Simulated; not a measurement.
# KZn4As3, PBE: a self-consistent calculation at fixed positions

Program: an electronic-structure code (development build), plane waves with its own PAW datasets. The cell is a known structure type with other elements put in, then strained and with its atoms displaced. It was generated, and needn't be a real material.

## Input

Lengths are in Å, energies in eV and positions fractional. Keys for the starting density, mixing and convergence are left out.

```yaml
crystal:
  lattice:
    - [2.240546, 3.764977, 0.001592]
    - [-2.103747, 3.685996, -0.08589]
    - [0.18422, -2.611516, 11.637466]
  atoms:
    - { symbol: K, position: [0.52006, 0.488087, 0.506846] }
    - { symbol: Zn, position: [0.08433, 0.087416, 0.270444] }
    - { symbol: Zn, position: [0.909287, 0.883596, 0.725365] }
    - { symbol: Zn, position: [0.318467, 0.293119, 0.902295] }
    - { symbol: Zn, position: [0.700198, 0.696409, 0.089236] }
    - { symbol: As, position: [0.209089, 0.252681, 0.683252] }
    - { symbol: As, position: [0.776659, 0.762043, 0.309422] }
    - { symbol: As, position: [0.028834, 0.947175, 0.996803] }
kpoints:
  mp_grid: { grid: [5, 5, 2], shift: [0.5, 0.0, 0.5] }
magnetization:
  spin_polarized: false
scf:
  occupations: { method: fermi_dirac }
  lower_state_search: "off"
hamiltonian:
  pseudopotentials: { kind: paw }
  xc: pbe
basis:
  ecutwfc: 420
```

## Result

- Free energy: -29384.1651 eV per cell, -3673.0206 eV per atom (its zero depends on the PAW datasets)
- Energy extrapolated to zero smearing: -29384.1621 eV per cell
- Valence electrons: 102
- k-points at the start of the run: 25
- Spin: not polarised

Electrons near each atom are the smooth valence density's integral over a sphere (radii in Å: K 1.40, Zn 1.40, As 1.40). The spheres may overlap, only waves up to 11 Å⁻¹ are summed, and the values aren't ionic charges.

| Atom | Electrons |
|---|---|
| K 1 | 7.88 |
| Zn 2 | 11.18 |
| Zn 3 | 11.22 |
| Zn 4 | 11.09 |
| Zn 5 | 11.07 |
| As 6 | 14.17 |
| As 7 | 14.13 |
| As 8 | 14.04 |

Long-wave Fourier components of the smooth valence density, as its integral over the cell times exp(-iG·r), in electrons:

| h k l | d, Å | Re | Im |
|---|---|---|---|
| 0 0 1 | 11.600 | 10.9 | 0.86 |
| 0 0 2 | 5.800 | -10.4 | -1.06 |
| 0 0 3 | 3.867 | 31.4 | 3.02 |
| 1 0 0 | 3.798 | 19.4 | -0.40 |
| 1 1 -1 | 3.711 | 19.3 | 3.34 |
| 1 0 -1 | 3.705 | -13.1 | -1.92 |
| 0 1 0 | 3.652 | 14.7 | 4.38 |
| 0 1 -1 | 3.644 | -10.1 | 6.26 |
| 1 1 0 | 3.623 | -12.5 | 2.56 |
| 1 0 1 | 3.522 | 27.1 | -2.01 |
| 1 1 -2 | 3.452 | 29.2 | -0.81 |
| 0 1 1 | 3.342 | 27.7 | 2.44 |
| 0 1 -2 | 3.324 | -14.5 | 0.17 |
| 1 0 -2 | 3.310 | -17.8 | -0.09 |

This state isn't known to be the ground state.
